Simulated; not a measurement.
# Pt4Ge4, a composed functional: a self-consistent calculation at fixed positions

Program: an electronic-structure code (development build), plane waves with its own PAW datasets. The cell is disordered. It was generated, and needn't be a real material.

## Input

Lengths are in Å, energies in eV and positions fractional. Keys for the starting density, mixing and convergence are left out.

```yaml
crystal:
  lattice:
    - [5.560572, 0.695633, -0.507536]
    - [0.081558, 5.126503, -0.075216]
    - [-0.472917, -0.721333, 5.130558]
  atoms:
    - { symbol: Pt, position: [0.153678, 0.975376, 0.459507] }
    - { symbol: Pt, position: [0.615814, 0.827415, 0.983906] }
    - { symbol: Pt, position: [0.665208, 0.972774, 0.515896] }
    - { symbol: Pt, position: [0.983653, 0.510144, 0.514725] }
    - { symbol: Ge, position: [0.309768, 0.314423, 0.901803] }
    - { symbol: Ge, position: [0.516692, 0.487885, 0.550062] }
    - { symbol: Ge, position: [0.851292, 0.299394, 0.007238] }
    - { symbol: Ge, position: [0.133446, 0.867517, 0.938876] }
kpoints:
  mp_grid: { grid: [4, 4, 4], shift: [0.5, 0.5, 0.0] }
magnetization:
  spin_polarized: false
scf:
  occupations: { method: cold, width: 0.0133 }
  lower_state_search: "off"
hamiltonian:
  pseudopotentials: { kind: paw }
  xc: { exchange: { rpbe: 0.23, b88: 0.77 }, correlation: pbe }
basis:
  ecutwfc: 420
```

## Result

- Free energy: -67445.2918 eV per cell, -8430.6615 eV per atom (its zero depends on the PAW datasets)
- Energy extrapolated to zero smearing: -67445.2917 eV per cell
- Valence electrons: 128
- k-points at the start of the run: 32
- Spin: not polarised

Electrons near each atom are the smooth valence density's integral over a sphere (radii in Å: Pt 1.40, Ge 1.40). The spheres may overlap, only waves up to 11 Å⁻¹ are summed, and the values aren't ionic charges.

| Atom | Electrons |
|---|---|
| Pt 1 | 16.97 |
| Pt 2 | 16.91 |
| Pt 3 | 16.94 |
| Pt 4 | 16.98 |
| Ge 5 | 12.84 |
| Ge 6 | 12.81 |
| Ge 7 | 12.78 |
| Ge 8 | 12.95 |

Long-wave Fourier components of the smooth valence density, as its integral over the cell times exp(-iG·r), in electrons:

| h k l | d, Å | Re | Im |
|---|---|---|---|
| 1 0 0 | 5.482 | 3.53 | 3.00 |
| 0 0 1 | 5.058 | -7.89 | 15.1 |
| 0 1 0 | 5.033 | 9.29 | 4.51 |
| 1 0 -1 | 4.099 | -7.56 | 4.17 |
| 1 1 0 | 3.938 | -4.64 | -6.25 |
| 0 1 -1 | 3.827 | 2.41 | 1.78 |
| 1 1 -1 | 3.525 | 7.51 | -4.12 |
| 1 -1 0 | 3.513 | 1.53 | 1.78 |
| 1 0 1 | 3.426 | 1.56 | -6.85 |
| 0 1 1 | 3.355 | 5.46 | -8.74 |
| 1 -1 -1 | 2.917 | 1.49 | 1.32 |
| 1 -1 1 | 2.855 | 0.90 | 13.4 |
| 1 1 1 | 2.809 | -5.97 | -7.76 |
| 2 0 0 | 2.741 | 1.22 | -21.8 |

This state isn't known to be the ground state.
